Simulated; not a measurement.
# Ni2F4, a composed functional: a self-consistent calculation at fixed positions

Program: an electronic-structure code (development build), plane waves with its own PAW datasets. The cell is strained, with displaced atoms. It was generated, and needn't be a real material.

## Input

Lengths are in Å, energies in eV and positions fractional. Keys for the starting density, mixing and convergence are left out.

```yaml
crystal:
  lattice:
    - [4.65377, -0.034944, 0.006914]
    - [-0.034944, 4.706644, -0.027909]
    - [0.004585, -0.01851, 3.11069]
  atoms:
    - { symbol: Ni, position: [0.995687, 0.996177, 0.963632], spin: 2.0 }
    - { symbol: Ni, position: [0.522494, 0.509687, 0.482301], spin: -2.0 }
    - { symbol: F, position: [0.322898, 0.316394, 0.978181], spin: 0.0 }
    - { symbol: F, position: [0.186941, 0.809537, 0.508929], spin: 0.0 }
    - { symbol: F, position: [0.673216, 0.659587, 0.000314], spin: 0.0 }
    - { symbol: F, position: [0.822071, 0.224357, 0.480575], spin: 0.0 }
kpoints:
  mp_grid: { grid: [4, 4, 6], shift: [0, 0, 0] }
magnetization:
  spin_polarized: true
scf:
  occupations: { method: fermi_dirac }
hamiltonian:
  pseudopotentials: { kind: paw }
  xc: { exchange: pbesol, correlation: pbesol, exx: { coeff: 0.367 } }
basis:
  ecutwfc: 420
```

## Result

- Free energy: -14853.0198 eV per cell, -2475.5033 eV per atom (its zero depends on the PAW datasets)
- Energy extrapolated to zero smearing: -14853.0198 eV per cell
- Valence electrons: 64
- k-points at the start of the run: 52
- Spin: collinear
- Total spin moment of the cell: about 0.0 μB

Electrons near each atom are the smooth valence density's integral over a sphere (radii in Å: Ni 1.38, F 0.96). The spheres may overlap, only waves up to 11 Å⁻¹ are summed, and the values aren't ionic charges. The spin moments are the program's own, from other spheres that don't overlap.

| Atom | Electrons | Spin moment, μB |
|---|---|---|
| Ni 1 | 17.32 | 1.76 |
| Ni 2 | 18.04 | -1.73 |
| F 3 | 6.79 | -0.03 |
| F 4 | 6.79 | 0.03 |
| F 5 | 6.87 | -0.04 |
| F 6 | 6.79 | 0.02 |

Long-wave Fourier components of the smooth valence density, as its integral over the cell times exp(-iG·r), in electrons:

| h k l | d, Å | Re | Im |
|---|---|---|---|
| 0 1 0 | 4.706 | -2.70 | 0.45 |
| 1 0 0 | 4.653 | -0.41 | 2.34 |
| 1 -1 0 | 3.334 | 30.5 | -2.53 |
| 1 1 0 | 3.284 | 32.1 | -4.18 |
| 0 0 1 | 3.111 | -0.31 | 1.97 |
| 0 1 -1 | 2.609 | 17.4 | -4.48 |
| 1 0 1 | 2.589 | 17.3 | 2.45 |
| 1 0 -1 | 2.583 | 14.1 | -5.03 |
| 0 1 1 | 2.581 | 16.9 | 3.41 |
| 0 2 0 | 2.353 | 10.5 | 0.04 |
| 2 0 0 | 2.327 | 11.4 | -2.45 |
| 1 -1 1 | 2.286 | 16.3 | 3.18 |
| 1 1 -1 | 2.266 | -13.0 | 2.88 |
| 1 -1 -1 | 2.263 | 15.3 | -1.24 |

This state isn't known to be the ground state.
